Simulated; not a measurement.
# Pt3Ho3Cu3, PBE +U: a self-consistent calculation at fixed positions

Program: an electronic-structure code (development build), plane waves with its own PAW datasets. The cell is a known structure type with other elements put in, at an estimated volume. It was generated, and needn't be a real material.

## Input

Lengths are in Å, energies in eV and positions fractional. Keys for the starting density, mixing and convergence are left out.

```yaml
crystal:
  lattice:
    - [6.95805453, 0.0, 0.0]
    - [-3.47902777, 6.02585599, 0.0]
    - [0.0, 0.0, 3.72009191]
  atoms:
    - { symbol: Pt, position: [0.3333, 0.6667, 0.0] }
    - { symbol: Pt, position: [0.6667, 0.3333, 0.0] }
    - { symbol: Ho, position: [0.605, 0.0, 0.5], spin: 2.8 }
    - { symbol: Ho, position: [0.395, 0.395, 0.5], spin: 2.8 }
    - { symbol: Ho, position: [0.0, 0.605, 0.5], spin: 2.8 }
    - { symbol: Pt, position: [0.0, 0.0, 0.5] }
    - { symbol: Cu, position: [0.265, 0.0, 0.0], spin: 0.7 }
    - { symbol: Cu, position: [0.735, 0.735, 0.0], spin: 0.7 }
    - { symbol: Cu, position: [0.0, 0.265, 0.0], spin: 0.7 }
  symmetry: { detect: false, time_reversal: true }
kpoints:
  mp_grid: { grid: [3, 3, 5], shift: [0.0, 0.0, 0.0] }
magnetization:
  spin_polarized: true
scf:
  occupations: { method: cold, width: 0.02 }
hamiltonian:
  pseudopotentials: { kind: paw }
  xc: pbe
  hubbard:
    projectors: all-electron-ortho-atomic
    sites:
      - { species: Cu, l: d, u_eff: 6.4 }
      - { species: Ho, l: f, u_eff: 3.06 }
basis:
  ecutwfc: 420
```

## Result

- Free energy: -91405.3958 eV per cell, -10156.1551 eV per atom (its zero depends on the PAW datasets)
- Energy extrapolated to zero smearing: -91405.3955 eV per cell
- Valence electrons: 174
- k-points at the start of the run: 23
- Spin: collinear
- Total spin moment of the cell: about 12.0 μB

Electrons near each atom are the smooth valence density's integral over a sphere (radii in Å: Pt 1.40, Ho 1.40, Cu 1.40). The spheres may overlap, only waves up to 11 Å⁻¹ are summed, and the values aren't ionic charges. The spin moments are the program's own, from other spheres that don't overlap.

| Atom | Electrons | Spin moment, μB |
|---|---|---|
| Pt 1 | 17.22 | 0.01 |
| Pt 2 | 17.22 | 0.01 |
| Ho 3 | 18.97 | 3.95 |
| Ho 4 | 18.97 | 3.95 |
| Ho 5 | 18.97 | 3.95 |
| Pt 6 | 17.26 | 0.00 |
| Cu 7 | 18.77 | 0.00 |
| Cu 8 | 18.77 | 0.00 |
| Cu 9 | 18.77 | 0.00 |

Long-wave Fourier components of the smooth valence density, as its integral over the cell times exp(-iG·r), in electrons:

| h k l | d, Å | Re | Im |
|---|---|---|---|
| 0 1 0 | 6.026 | 3.74 | 0.00 |
| 1 -1 0 | 6.026 | 3.72 | 0.00 |
| 1 0 0 | 6.026 | 3.74 | 0.00 |
| 0 0 1 | 3.720 | 14.8 | 0.00 |
| 1 -2 0 | 3.479 | -0.93 | -1.54 |
| 1 1 0 | 3.479 | -0.93 | -1.54 |
| 2 -1 0 | 3.479 | -0.93 | 1.54 |
| 0 1 1 | 3.166 | -2.64 | 0.00 |
| 0 1 -1 | 3.166 | -2.64 | 0.00 |
| 1 -1 1 | 3.166 | -2.65 | 0.00 |
| 1 -1 -1 | 3.166 | -2.65 | 0.00 |
| 1 0 1 | 3.166 | -2.64 | 0.00 |
| 1 0 -1 | 3.166 | -2.64 | 0.00 |
| 0 2 0 | 3.013 | 6.04 | 0.00 |

This state isn't known to be the ground state. An open f shell has many self-consistent states, and a run often ends in a higher one.
